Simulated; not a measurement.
# N2Zn2Li2, r2SCAN: a self-consistent calculation at fixed positions

Program: an electronic-structure code (development build), plane waves with its own PAW datasets. The cell is strained, with displaced atoms. It was generated, and needn't be a real material.

## Input

Lengths are in Å, energies in eV and positions fractional. Keys for the starting density, mixing and convergence are left out.

```yaml
crystal:
  lattice:
    - [-2.390018, 0.00726, 2.40464]
    - [2.415903, -0.0132, 2.430524]
    - [-0.02046, 4.829749, -0.00594]
  atoms:
    - { symbol: "N", position: [0.01779, 0.976242, 0.011409] }
    - { symbol: "N", position: [0.481753, 0.506619, 0.513777] }
    - { symbol: Zn, position: [0.999482, 0.493996, 0.761715] }
    - { symbol: Zn, position: [0.518395, 0.969174, 0.25261] }
    - { symbol: Li, position: [0.006022, 0.501384, 0.250232] }
    - { symbol: Li, position: [0.486063, 0.021692, 0.758567] }
kpoints:
  mp_grid: { grid: [5, 5, 4], shift: [0.0, 0.5, 0.5] }
magnetization:
  spin_polarized: false
scf:
  occupations: { method: fermi_dirac, width: 0.0468 }
  lower_state_search: "off"
hamiltonian:
  pseudopotentials: { kind: paw }
  xc: r2scan
basis:
  ecutwfc: 500
```

## Result

- Free energy: -7833.3795 eV per cell, -1305.5633 eV per atom (its zero depends on the PAW datasets)
- Energy extrapolated to zero smearing: -7833.3795 eV per cell
- Valence electrons: 40
- k-points at the start of the run: 50
- Spin: not polarised

Electrons near each atom are the smooth valence density's integral over a sphere (radii in Å: N 1.02, Zn 1.40, Li 1.40). The spheres may overlap, only waves up to 11 Å⁻¹ are summed, and the values aren't ionic charges.

| Atom | Electrons |
|---|---|
| N 1 | 4.94 |
| N 2 | 4.91 |
| Zn 3 | 11.79 |
| Zn 4 | 11.78 |
| Li 5 | 3.85 |
| Li 6 | 3.85 |

Long-wave Fourier components of the smooth valence density, as the integral over the cell of the density times exp(-iG·r), in electrons:

| h k l | d, Å | Re | Im |
|---|---|---|---|
| 0 0 1 | 4.830 | 0.70 | 0.04 |
| 0 1 0 | 3.427 | -0.22 | 1.87 |
| 1 0 0 | 3.390 | 0.07 | -0.07 |
| 0 1 -1 | 2.805 | 3.80 | 13.3 |
| 0 1 1 | 2.785 | 8.07 | -12.6 |
| 1 0 1 | 2.780 | 8.17 | 12.0 |
| 1 0 -1 | 2.769 | 6.13 | -12.0 |
| 1 1 0 | 2.417 | -12.6 | -0.42 |
| 0 0 2 | 2.415 | -12.6 | 0.64 |
| 1 -1 0 | 2.403 | -12.3 | 1.89 |
| 1 1 -1 | 2.164 | -0.22 | -0.14 |
| 1 1 1 | 2.160 | -0.71 | -0.06 |
| 1 -1 1 | 2.159 | 1.65 | -1.24 |
| 1 -1 -1 | 2.144 | -2.68 | -0.77 |

This state isn't known to be the ground state.
